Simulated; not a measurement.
# Pd2Mn2As2S4, PBE +U: a self-consistent calculation at fixed positions

Program: an electronic-structure code (development build), plane waves with its own PAW datasets. The cell is a known structure type with other elements put in, at an estimated volume. It was generated, and needn't be a real material.

## Input

Lengths are in Å, energies in eV and positions fractional. Keys for the starting density, mixing and convergence are left out.

```yaml
crystal:
  lattice:
    - [-5.77046506, 0.0, 0.0]
    - [0.0, 0.0, 3.70366865]
    - [0.0, 7.82740087, 1.85183383]
  atoms:
    - { symbol: Pd, position: [0.75, 0.873, 0.36], spin: 1.0 }
    - { symbol: Pd, position: [0.25, 0.233, 0.64], spin: 1.0 }
    - { symbol: Mn, position: [0.751, 0.598, 0.908], spin: 4.5 }
    - { symbol: Mn, position: [0.251, 0.506, 0.092], spin: 4.5 }
    - { symbol: As, position: [0.133, 0.822, 0.46] }
    - { symbol: As, position: [0.633, 0.282, 0.54] }
    - { symbol: S, position: [0.35, 0.634, 0.832] }
    - { symbol: S, position: [0.85, 0.466, 0.168] }
    - { symbol: S, position: [0.35, 0.934, 0.232] }
    - { symbol: S, position: [0.85, 0.166, 0.768] }
kpoints:
  mp_grid: { grid: [3, 5, 3], shift: [0.5, 0.0, 0.0] }
magnetization:
  spin_polarized: true
scf:
  occupations: { method: gaussian, width: 0.1488 }
hamiltonian:
  pseudopotentials: { kind: paw }
  xc: pbe
  hubbard:
    projectors: all-electron-ortho-atomic
    sites: [{ species: Mn, l: d, u_eff: 3.41 }]
    double_counting: amf
basis:
  ecutwfc: 420
```

## Result

- Free energy: -35068.2953 eV per cell, -3506.8295 eV per atom (its zero depends on the PAW datasets)
- Energy extrapolated to zero smearing: -35068.2837 eV per cell
- Valence electrons: 120
- k-points at the start of the run: 23
- Spin: collinear
- Total spin moment of the cell: about 0.9 μB

Electrons near each atom are the smooth valence density's integral over a sphere (radii in Å: Pd 1.40, Mn 1.40, As 1.40, S 1.32). The spheres may overlap, only waves up to 11 Å⁻¹ are summed, and the values aren't ionic charges. The spin moments are the program's own, from other spheres that don't overlap.

| Atom | Electrons | Spin moment, μB |
|---|---|---|
| Pd 1 | 17.66 | -0.01 |
| Pd 2 | 17.66 | -0.01 |
| Mn 3 | 14.86 | 0.38 |
| Mn 4 | 14.86 | 0.38 |
| As 5 | 14.44 | 0.00 |
| As 6 | 14.44 | 0.00 |
| S 7 | 5.60 | 0.02 |
| S 8 | 5.60 | 0.02 |
| S 9 | 5.69 | 0.00 |
| S 10 | 5.69 | 0.00 |

Long-wave Fourier components of the smooth valence density, as its integral over the cell times exp(-iG·r), in electrons:

| h k l | d, Å | Re | Im |
|---|---|---|---|
| 0 0 1 | 7.827 | -18.4 | 0.00 |
| 1 0 1 | 4.645 | 3.65 | -3.50 |
| 1 0 -1 | 4.645 | -3.65 | 3.50 |
| 0 0 2 | 3.914 | 13.8 | 0.00 |
| 0 1 0 | 3.604 | -8.45 | 2.78 |
| 0 1 1 | 3.604 | -8.45 | 2.78 |
| 1 0 2 | 3.239 | -33.5 | 4.72 |
| 1 0 -2 | 3.239 | 33.5 | -4.72 |
| 1 1 0 | 3.057 | -3.71 | 11.8 |
| 1 1 1 | 3.057 | 3.71 | -11.8 |
| 1 -1 0 | 3.057 | 10.1 | -6.74 |
| 1 -1 -1 | 3.057 | -10.1 | 6.74 |
| 0 1 2 | 3.020 | -44.0 | 15.0 |
| 0 1 -1 | 3.020 | -44.0 | 15.0 |

This state isn't known to be the ground state.
